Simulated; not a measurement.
# CNd3Cu, PBE: a self-consistent calculation at fixed positions

Program: an electronic-structure code (development build), plane waves with its own PAW datasets. The cell is a known structure type with other elements put in, then strained and with its atoms displaced. It was generated, and needn't be a real material.

## Input

Lengths are in Å, energies in eV and positions fractional. Keys for the starting density, mixing and convergence are left out.

```yaml
crystal:
  lattice:
    - [5.044235, 0.107608, -0.001483]
    - [0.107608, 5.015021, 0.063011]
    - [-0.001483, 0.063011, 4.915494]
  atoms:
    - { symbol: C, position: [0.477377, 0.514958, 0.510541] }
    - { symbol: Nd, position: [0.49917, 0.509486, 0.022828] }
    - { symbol: Nd, position: [0.980827, 0.500242, 0.509239] }
    - { symbol: Nd, position: [0.478866, 0.015518, 0.496536] }
    - { symbol: Cu, position: [0.998078, 0.003339, 0.016183] }
kpoints:
  mp_grid: { grid: [4, 4, 4], shift: [0.0, 0.5, 0.0] }
magnetization:
  spin_polarized: false
scf:
  occupations: { method: gaussian, width: 0.0417 }
  lower_state_search: "off"
hamiltonian:
  pseudopotentials: { kind: paw }
  xc: pbe
basis:
  ecutwfc: 420
```

## Result

- Free energy: -28863.6801 eV per cell, -5772.7360 eV per atom (its zero depends on the PAW datasets)
- Energy extrapolated to zero smearing: -28863.6594 eV per cell
- Valence electrons: 65
- k-points at the start of the run: 32
- Spin: not polarised

Electrons near each atom are the smooth valence density's integral over a sphere (radii in Å: C 1.06, Nd 1.40, Cu 1.40). The spheres may overlap, only waves up to 11 Å⁻¹ are summed, and the values aren't ionic charges.

| Atom | Electrons |
|---|---|
| C 1 | 3.70 |
| Nd 2 | 11.62 |
| Nd 3 | 11.57 |
| Nd 4 | 11.59 |
| Cu 5 | 18.17 |

Long-wave Fourier components of the smooth valence density, as its integral over the cell times exp(-iG·r), in electrons:

| h k l | d, Å | Re | Im |
|---|---|---|---|
| 1 0 0 | 5.041 | 3.46 | -0.47 |
| 0 1 0 | 5.010 | 3.42 | -0.41 |
| 0 0 1 | 4.914 | 3.35 | -2.61 |
| 1 1 0 | 3.632 | 10.7 | -1.67 |
| 0 1 1 | 3.554 | 10.7 | -0.65 |
| 1 0 -1 | 3.521 | 10.7 | 0.68 |
| 1 0 1 | 3.516 | 10.6 | 0.61 |
| 1 -1 0 | 3.480 | 10.8 | -1.02 |
| 0 1 -1 | 3.465 | 10.7 | 1.86 |
| 1 1 1 | 2.946 | 30.9 | -2.06 |
| 1 1 -1 | 2.897 | 30.5 | 2.81 |
| 1 -1 -1 | 2.865 | 30.0 | 4.89 |
| 1 -1 1 | 2.815 | 29.6 | 0.05 |
| 2 0 0 | 2.520 | 30.0 | 3.44 |

This state isn't known to be the ground state.
